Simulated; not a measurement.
# LaO6Ba2Ru, r2SCAN: a self-consistent calculation at fixed positions

Program: an electronic-structure code (development build), plane waves with its own PAW datasets. The cell matches entry 1534851 of the Crystallography Open Database, at 1.016 times its volume per atom.

## Input

Lengths are in Å, energies in eV and positions fractional. Keys for the starting density, mixing and convergence are left out.

```yaml
crystal:
  lattice:
    - [3.004853, 3.056117, 4.291425]
    - [3.00804, -3.035165, 4.291425]
    - [6.062328, 0.0, 0.0]
  atoms:
    - { symbol: La, position: [0.5, 0.5, 0.0] }
    - { symbol: O, position: [0.207, 0.749, 0.296] }
    - { symbol: O, position: [0.793, 0.251, 0.704] }
    - { symbol: O, position: [0.803, 0.247, 0.236] }
    - { symbol: O, position: [0.197, 0.753, 0.764] }
    - { symbol: Ba, position: [0.752, 0.74, 0.258] }
    - { symbol: Ba, position: [0.248, 0.26, 0.742] }
    - { symbol: Ru, position: [0.0, 0.0, 0.5] }
    - { symbol: O, position: [0.262, 0.188, 0.278] }
    - { symbol: O, position: [0.738, 0.812, 0.722] }
kpoints:
  mp_grid: { grid: [4, 4, 4], shift: [0.0, 0.5, 0.0] }
magnetization:
  spin_polarized: false
scf:
  occupations: { method: fermi_dirac }
  lower_state_search: "off"
hamiltonian:
  pseudopotentials: { kind: paw }
  xc: r2scan
basis:
  ecutwfc: 500
```

## Result

- Free energy: -27505.7815 eV per cell, -2750.5781 eV per atom (its zero depends on the PAW datasets)
- Energy extrapolated to zero smearing: -27505.6473 eV per cell
- Valence electrons: 83
- k-points at the start of the run: 32
- Spin: not polarised

Electrons near each atom are the smooth valence density's integral over a sphere (radii in Å: La 1.40, O 0.95, Ba 1.40, Ru 1.40). The spheres may overlap, only waves up to 11 Å⁻¹ are summed, and the values aren't ionic charges.

| Atom | Electrons |
|---|---|
| La 1 | 8.41 |
| O 2 | 5.69 |
| O 3 | 5.69 |
| O 4 | 5.68 |
| O 5 | 5.68 |
| Ba 6 | 7.33 |
| Ba 7 | 7.33 |
| Ru 8 | 15.77 |
| O 9 | 5.69 |
| O 10 | 5.69 |

Long-wave Fourier components of the smooth valence density, as the integral over the cell of the density times exp(-iG·r), in electrons:

| h k l | d, Å | Re | Im |
|---|---|---|---|
| 1 0 0 | 4.973 | 11.4 | 0.00 |
| 0 0 1 | 4.965 | -10.3 | 0.00 |
| 0 1 0 | 4.962 | 9.06 | 0.00 |
| 1 1 1 | 4.938 | -9.65 | 0.00 |
| 0 1 1 | 4.298 | -18.0 | 0.00 |
| 1 0 1 | 4.296 | -17.9 | 0.00 |
| 1 1 0 | 4.291 | 17.5 | 0.00 |
| 1 0 -1 | 3.046 | -12.1 | 0.00 |
| 1 -1 0 | 3.046 | 11.3 | 0.00 |
| 0 1 -1 | 3.040 | -12.5 | 0.00 |
| 2 1 1 | 3.033 | -12.5 | 0.00 |
| 1 1 2 | 3.031 | 11.8 | 0.00 |
| 1 2 1 | 3.028 | -12.4 | 0.00 |
| 1 -1 -1 | 2.598 | -1.77 | 0.00 |

This state isn't known to be the ground state.
